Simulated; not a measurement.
# Ni2RhY, a composed functional: a self-consistent calculation at fixed positions

Program: an electronic-structure code (development build), plane waves with its own PAW datasets. The cell is a known structure type with other elements put in, then strained and with its atoms displaced. It was generated, and needn't be a real material.

## Input

Lengths are in Å, energies in eV and positions fractional. Keys for the starting density, mixing and convergence are left out.

```yaml
crystal:
  lattice:
    - [-0.077817, 3.083302, 3.151192]
    - [3.113264, -0.017871, 3.091246]
    - [3.148762, 3.058855, -0.053369]
  atoms:
    - { symbol: Ni, position: [0.204753, 0.29937, 0.249553] }
    - { symbol: Ni, position: [0.765617, 0.748006, 0.750041] }
    - { symbol: Rh, position: [0.962304, 0.009197, 0.025169] }
    - { symbol: "Y", position: [0.475873, 0.544564, 0.494632] }
kpoints:
  mp_grid: { grid: [5, 5, 5], shift: [0.0, 0.5, 0.0] }
magnetization:
  spin_polarized: false
scf:
  occupations: { method: fermi_dirac }
  lower_state_search: "off"
hamiltonian:
  pseudopotentials: { kind: paw }
  xc: { exchange: r2scan, correlation: pbe }
basis:
  ecutwfc: 500
```

## Result

- Free energy: -21963.7658 eV per cell, -5490.9415 eV per atom (its zero depends on the PAW datasets)
- Energy extrapolated to zero smearing: -21963.7046 eV per cell
- Valence electrons: 64
- k-points at the start of the run: 63
- Spin: not polarised

Electrons near each atom are the smooth valence density's integral over a sphere (radii in Å: Ni 1.38, Rh 1.40, Y 1.40). The spheres may overlap, only waves up to 11 Å⁻¹ are summed, and the values aren't ionic charges.

| Atom | Electrons |
|---|---|
| Ni 1 | 17.70 |
| Ni 2 | 17.71 |
| Rh 3 | 16.26 |
| Y 4 | 9.07 |

Long-wave Fourier components of the smooth valence density, as its integral over the cell times exp(-iG·r), in electrons:

| h k l | d, Å | Re | Im |
|---|---|---|---|
| 1 0 0 | 3.678 | 11.3 | 2.47 |
| 0 0 1 | 3.639 | 5.83 | -2.17 |
| 0 1 0 | 3.587 | 1.45 | 1.76 |
| 1 1 1 | 3.560 | 5.01 | 0.91 |
| 0 1 1 | 3.168 | -11.0 | 0.29 |
| 1 1 0 | 3.146 | -11.4 | 2.85 |
| 1 0 1 | 3.080 | -10.8 | -0.69 |
| 1 0 -1 | 2.274 | 33.5 | 5.58 |
| 1 -1 0 | 2.223 | 31.3 | 8.81 |
| 2 1 1 | 2.203 | 32.8 | 3.00 |
| 0 1 -1 | 2.199 | 32.9 | -3.61 |
| 1 1 2 | 2.194 | 33.4 | -2.45 |
| 1 2 1 | 2.193 | 32.7 | -6.03 |
| 1 -1 -1 | 1.931 | -3.61 | 0.07 |

This state isn't known to be the ground state.
